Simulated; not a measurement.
# N8, RPBE: a self-consistent calculation at fixed positions

Program: an electronic-structure code (development build), plane waves with its own PAW datasets. The cell is strained, with displaced atoms. It was generated, and needn't be a real material.

## Input

Lengths are in Å, energies in eV and positions fractional. Keys for the starting density, mixing and convergence are left out.

```yaml
crystal:
  lattice:
    - [5.73961186, -0.00434246, 0.00343615]
    - [-0.00434246, 5.73536999, 0.00332244]
    - [0.00343615, 0.00332244, 5.73733749]
  atoms:
    - { symbol: "N", position: [0.04671372, 0.06162146, 0.05531467] }
    - { symbol: "N", position: [0.45279265, 0.93902456, 0.5508089] }
    - { symbol: "N", position: [0.53967761, 0.45421111, 0.94760746] }
    - { symbol: "N", position: [0.94006622, 0.55078667, 0.44307396] }
    - { symbol: "N", position: [0.95275823, 0.95175571, 0.95600896] }
    - { symbol: "N", position: [0.55248132, 0.05074947, 0.44942664] }
    - { symbol: "N", position: [0.45409584, 0.54294225, 0.06185224] }
    - { symbol: "N", position: [0.05283121, 0.44965898, 0.54963274] }
kpoints:
  mp_grid: { grid: [3, 3, 3], shift: [0.0, 0.0, 0.0] }
magnetization:
  spin_polarized: false
scf:
  occupations: { method: fermi_dirac }
  lower_state_search: "off"
hamiltonian:
  pseudopotentials: { kind: paw }
  xc: rpbe
basis:
  ecutwfc: 420
```

## Result

- Free energy: -3082.6729 eV per cell, -385.3341 eV per atom (its zero depends on the PAW datasets)
- Energy extrapolated to zero smearing: -3082.6729 eV per cell
- Valence electrons: 40
- k-points at the start of the run: 14
- Spin: not polarised

Electrons near each atom are the smooth valence density's integral over a sphere (radii in Å: N 1.02). The spheres may overlap, only waves up to 11 Å⁻¹ are summed, and the values aren't ionic charges.

| Atom | Electrons |
|---|---|
| N 1 | 5.91 |
| N 2 | 5.79 |
| N 3 | 6.09 |
| N 4 | 5.68 |
| N 5 | 5.91 |
| N 6 | 5.79 |
| N 7 | 6.09 |
| N 8 | 5.68 |

Long-wave Fourier components of the smooth valence density, as its integral over the cell times exp(-iG·r), in electrons:

| h k l | d, Å | Re | Im |
|---|---|---|---|
| 1 0 0 | 5.740 | -0.21 | 0.17 |
| 0 0 1 | 5.737 | -0.05 | -0.73 |
| 0 1 0 | 5.735 | -0.32 | -0.15 |
| 1 0 1 | 4.060 | 0.42 | -0.54 |
| 1 -1 0 | 4.060 | 0.63 | 0.66 |
| 0 1 1 | 4.059 | -0.12 | -0.42 |
| 1 0 -1 | 4.055 | 0.01 | -0.11 |
| 1 1 0 | 4.054 | 0.18 | -0.28 |
| 0 1 -1 | 4.054 | 0.09 | -0.70 |
| 1 -1 1 | 3.314 | 23.9 | -0.24 |
| 1 -1 -1 | 3.314 | 24.0 | 0.37 |
| 1 1 1 | 3.313 | 23.5 | 0.08 |
| 1 1 -1 | 3.308 | 23.7 | 0.40 |
| 2 0 0 | 2.870 | 20.3 | 0.27 |

This state isn't known to be the ground state.
